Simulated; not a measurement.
# F6Lu2Y, HSE06: a self-consistent calculation at fixed positions

Program: an electronic-structure code (development build), plane waves with its own PAW datasets. The cell is a known structure type with other elements put in, at an estimated volume. It was generated, and needn't be a real material.

## Input

Lengths are in Å, energies in eV and positions fractional. Keys for the starting density, mixing and convergence are left out.

```yaml
crystal:
  lattice:
    - [3.150552, 5.456913, 0.0]
    - [-3.150552, 5.456913, 0.0]
    - [0.0, 0.0, 3.523099]
  atoms:
    - { symbol: F, position: [0.22, 0.78, 0.5] }
    - { symbol: F, position: [0.78, 0.0, 0.5] }
    - { symbol: F, position: [0.0, 0.22, 0.5] }
    - { symbol: Lu, position: [0.3333, 0.3334, 0.5] }
    - { symbol: Lu, position: [0.6667, 0.6666, 0.5] }
    - { symbol: F, position: [0.64, 0.36, 0.0] }
    - { symbol: F, position: [0.36, 0.0, 0.0] }
    - { symbol: F, position: [0.0, 0.64, 0.0] }
    - { symbol: "Y", position: [0.0, 0.0, 0.0] }
kpoints:
  mp_grid: { grid: [2, 2, 4], shift: [0, 0, 0] }
magnetization:
  spin_polarized: false
scf:
  occupations: { method: cold, width: 0.0666 }
hamiltonian:
  pseudopotentials: { kind: paw }
  xc: hse06
basis:
  ecutwfc: 420
```

## Result

The hybrid ran on the mesh above. Its free energy and density were then corrected to a 4×4×5 mesh, by adding the change that a PBE run showed between the two meshes.

- Free energy: -38174.2503 eV per cell, -4241.5834 eV per atom (its zero depends on the PAW datasets)
- Valence electrons: 103
- k-points at the start of the run: 9
- Spin: not polarised

Electrons near each atom are the smooth valence density's integral over a sphere (radii in Å: F 0.96, Lu 1.40, Y 1.40). The spheres may overlap, only waves up to 11 Å⁻¹ are summed, and the values aren't ionic charges.

| Atom | Electrons |
|---|---|
| F 1 | 6.81 |
| F 2 | 6.81 |
| F 3 | 6.81 |
| Lu 4 | 22.66 |
| Lu 5 | 22.66 |
| F 6 | 6.75 |
| F 7 | 6.75 |
| F 8 | 6.75 |
| Y 9 | 9.01 |

Long-wave Fourier components of the smooth valence density, as its integral over the cell times exp(-iG·r), in electrons:

| h k l | d, Å | Re | Im |
|---|---|---|---|
| 0 1 0 | 5.457 | -6.28 | 0.00 |
| 1 1 0 | 5.457 | -6.26 | 0.00 |
| 1 0 0 | 5.457 | -6.26 | 0.00 |
| 0 0 1 | 3.523 | -30.5 | 0.00 |
| 1 2 0 | 3.151 | 29.7 | -5.23 |
| 1 -1 0 | 3.151 | 29.7 | -5.23 |
| 2 1 0 | 3.151 | 29.7 | 5.23 |
| 0 1 1 | 2.960 | 12.9 | 0.00 |
| 0 1 -1 | 2.960 | 12.9 | 0.00 |
| 1 0 1 | 2.960 | 12.9 | 0.00 |
| 1 0 -1 | 2.960 | 12.9 | 0.00 |
| 1 1 1 | 2.960 | 12.9 | 0.00 |
| 1 1 -1 | 2.960 | 12.9 | 0.00 |
| 0 2 0 | 2.728 | -12.9 | 0.00 |

This state isn't known to be the ground state.
